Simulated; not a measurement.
# Cd2Br6Cs2, r2SCAN: a self-consistent calculation at fixed positions

Program: an electronic-structure code (development build), plane waves with its own PAW datasets. The cell matches entry 1534491 of the Crystallography Open Database, at 1.016 times its volume per atom.

## Input

Lengths are in Å, energies in eV and positions fractional. Keys for the starting density, mixing and convergence are left out.

```yaml
crystal:
  lattice:
    - [6.8670046, 0.0, 0.0]
    - [-3.4335023, 5.9469969, 0.0]
    - [0.0, 0.0, 5.90180336]
  atoms:
    - { symbol: Cd, position: [0.0, 0.0, 0.0] }
    - { symbol: Cd, position: [0.0, 0.0, 0.5] }
    - { symbol: Br, position: [0.19, 0.81, 0.25] }
    - { symbol: Br, position: [0.38, 0.19, 0.75] }
    - { symbol: Br, position: [0.19, 0.38, 0.25] }
    - { symbol: Br, position: [0.81, 0.19, 0.75] }
    - { symbol: Br, position: [0.62, 0.81, 0.25] }
    - { symbol: Br, position: [0.81, 0.62, 0.75] }
    - { symbol: Cs, position: [0.6667, 0.3333, 0.25] }
    - { symbol: Cs, position: [0.3334, 0.6667, 0.75] }
kpoints:
  mp_grid: { grid: [3, 3, 3], shift: [0.0, 0.0, 0.0] }
magnetization:
  spin_polarized: false
scf:
  occupations: { method: tetrahedron }
  lower_state_search: "off"
hamiltonian:
  pseudopotentials: { kind: paw }
  xc: r2scan
basis:
  ecutwfc: 500
```

## Result

- Free energy: -44675.8761 eV per cell, -4467.5876 eV per atom (its zero depends on the PAW datasets)
- Valence electrons: 100
- k-points at the start of the run: 8
- Spin: not polarised

Electrons near each atom are the smooth valence density's integral over a sphere (radii in Å: Cd 1.40, Br 1.40, Cs 1.40). The spheres may overlap, only waves up to 11 Å⁻¹ are summed, and the values aren't ionic charges.

| Atom | Electrons |
|---|---|
| Cd 1 | 18.76 |
| Cd 2 | 18.76 |
| Br 3 | 6.25 |
| Br 4 | 6.25 |
| Br 5 | 6.25 |
| Br 6 | 6.25 |
| Br 7 | 6.25 |
| Br 8 | 6.25 |
| Cs 9 | 6.75 |
| Cs 10 | 6.75 |

Long-wave Fourier components of the smooth valence density, as its integral over the cell times exp(-iG·r), in electrons:

| h k l | d, Å | Re | Im |
|---|---|---|---|
| 1 0 0 | 5.947 | 29.0 | 0.00 |
| 1 -1 0 | 5.947 | 29.0 | 0.00 |
| 0 1 0 | 5.947 | 29.0 | 0.00 |
| 1 0 1 | 4.189 | -1.93 | 0.00 |
| 1 0 -1 | 4.189 | 1.93 | 0.00 |
| 1 -1 1 | 4.189 | 1.93 | 0.00 |
| 1 -1 -1 | 4.189 | -1.93 | 0.00 |
| 0 1 1 | 4.189 | 1.93 | 0.00 |
| 0 1 -1 | 4.189 | -1.93 | 0.00 |
| 2 -1 0 | 3.433 | 30.7 | 0.00 |
| 1 1 0 | 3.433 | 30.7 | 0.00 |
| 1 -2 0 | 3.433 | 30.7 | 0.00 |
| 2 0 0 | 2.974 | 15.8 | 0.00 |
| 2 -2 0 | 2.974 | 15.8 | 0.00 |

This state isn't known to be the ground state.
